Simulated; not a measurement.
# CuFeOs2, a composed functional: a self-consistent calculation at fixed positions

Program: an electronic-structure code (development build), plane waves with its own PAW datasets. The cell is a known structure type with other elements put in, at an estimated volume. It was generated, and needn't be a real material.

## Input

Lengths are in Å, energies in eV and positions fractional. Keys for the starting density, mixing and convergence are left out.

```yaml
crystal:
  lattice:
    - [0.844398, -3.215211, 0.0]
    - [0.0, 1.718483, -2.845602]
    - [5.699109, 3.215211, 0.0]
  atoms:
    - { symbol: Cu, position: [0.0, 0.0, 0.0] }
    - { symbol: Fe, position: [0.5, 0.5, 0.5] }
    - { symbol: Os, position: [0.1111, 0.8889, 0.3333] }
    - { symbol: Os, position: [0.8889, 0.1111, 0.6667] }
kpoints:
  mp_grid: { grid: [4, 4, 2], shift: [0, 0, 0] }
magnetization:
  spin_polarized: false
scf:
  occupations: { method: fermi_dirac }
hamiltonian:
  pseudopotentials: { kind: paw }
  xc: { exchange: pbesol, correlation: pbesol, exx: { coeff: 0.085 } }
basis:
  ecutwfc: 420
```

## Result

The hybrid ran on the mesh above. Its free energy and density were then corrected to a 6×6×3 mesh, by adding the change that a PBEsol run showed between the two meshes.

- Free energy: -33559.9666 eV per cell, -8389.9916 eV per atom (its zero depends on the PAW datasets)
- Valence electrons: 67
- k-points at the start of the run: 14
- Spin: not polarised

Electrons near each atom are the smooth valence density's integral over a sphere (radii in Å: Cu 1.40, Fe 1.40, Os 1.40). The spheres may overlap, only waves up to 11 Å⁻¹ are summed, and the values aren't ionic charges.

| Atom | Electrons |
|---|---|
| Cu 1 | 19.48 |
| Fe 2 | 18.28 |
| Os 3 | 15.54 |
| Os 4 | 15.54 |

Long-wave Fourier components of the smooth valence density, as its integral over the cell times exp(-iG·r), in electrons:

| h k l | d, Å | Re | Im |
|---|---|---|---|
| 0 0 1 | 6.256 | -10.8 | 0.00 |
| 0 0 2 | 3.128 | 17.3 | 0.00 |
| 0 1 0 | 2.846 | 16.2 | 0.00 |
| 1 0 0 | 2.846 | 16.2 | 0.00 |
| 1 -1 -1 | 2.846 | 16.2 | 0.00 |
| 0 1 1 | 2.752 | 27.7 | 0.00 |
| 1 0 -1 | 2.752 | 27.7 | 0.00 |
| 1 -1 0 | 2.752 | 27.7 | 0.00 |
| 0 1 -1 | 2.454 | 9.60 | 0.00 |
| 1 -1 -2 | 2.454 | 9.61 | 0.00 |
| 1 0 1 | 2.454 | 9.60 | 0.00 |
| 0 1 2 | 2.284 | -9.00 | 0.00 |
| 1 0 -2 | 2.284 | -9.00 | 0.00 |
| 1 -1 1 | 2.284 | -9.00 | 0.00 |

This state isn't known to be the ground state.
